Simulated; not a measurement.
# Yb2Au2Sb2, PBE: a self-consistent calculation at fixed positions

Program: an electronic-structure code (development build), plane waves with its own PAW datasets. The cell is strained, with displaced atoms. It was generated, and needn't be a real material.

## Input

Lengths are in Å, energies in eV and positions fractional. Keys for the starting density, mixing and convergence are left out.

```yaml
crystal:
  lattice:
    - [4.490484, 0.010218, -0.00545]
    - [-2.236393, 3.887627, 0.005197]
    - [-0.009787, 0.005125, 8.045765]
  atoms:
    - { symbol: Yb, position: [0.990119, 0.039786, 0.26361] }
    - { symbol: Yb, position: [0.081015, 0.030009, 0.751988] }
    - { symbol: Au, position: [0.381035, 0.687796, 0.029343] }
    - { symbol: Au, position: [0.670296, 0.293928, 0.545183] }
    - { symbol: Sb, position: [0.371768, 0.683842, 0.465777] }
    - { symbol: Sb, position: [0.641825, 0.349322, 0.970918] }
kpoints:
  mp_grid: { grid: [5, 5, 3], shift: [0.5, 0.0, 0.0] }
magnetization:
  spin_polarized: false
scf:
  occupations: { method: fermi_dirac }
  lower_state_search: "off"
hamiltonian:
  pseudopotentials: { kind: paw }
  xc: pbe
basis:
  ecutwfc: 420
```

## Result

- Free energy: -66860.8364 eV per cell, -11143.4727 eV per atom (its zero depends on the PAW datasets)
- Energy extrapolated to zero smearing: -66860.7604 eV per cell
- Valence electrons: 116
- k-points at the start of the run: 38
- Spin: not polarised

Electrons near each atom are the smooth valence density's integral over a sphere (radii in Å: Yb 1.40, Au 1.40, Sb 1.40). The spheres may overlap, only waves up to 11 Å⁻¹ are summed, and the values aren't ionic charges.

| Atom | Electrons |
|---|---|
| Yb 1 | 22.07 |
| Yb 2 | 22.10 |
| Au 3 | 18.09 |
| Au 4 | 18.07 |
| Sb 5 | 13.39 |
| Sb 6 | 13.45 |

Long-wave Fourier components of the smooth valence density, as the integral over the cell of the density times exp(-iG·r), in electrons:

| h k l | d, Å | Re | Im |
|---|---|---|---|
| 0 0 1 | 8.046 | -1.14 | 1.36 |
| 0 0 2 | 4.023 | 7.87 | -0.73 |
| 1 0 0 | 3.897 | 3.68 | -4.58 |
| 0 1 0 | 3.893 | 16.7 | -7.60 |
| 1 -1 0 | 3.882 | 13.7 | 2.77 |
| 1 0 -1 | 3.510 | -6.16 | -3.61 |
| 0 1 1 | 3.506 | 3.67 | 7.68 |
| 1 0 1 | 3.506 | -2.21 | -7.31 |
| 0 1 -1 | 3.502 | -12.8 | 7.60 |
| 1 -1 -1 | 3.500 | -15.4 | 3.42 |
| 1 -1 1 | 3.493 | 24.2 | 0.51 |
| 1 0 -2 | 2.801 | -54.1 | 4.06 |
| 0 1 2 | 2.799 | -46.6 | 10.9 |
| 1 -1 -2 | 2.797 | -43.3 | -3.57 |

This state isn't known to be the ground state.
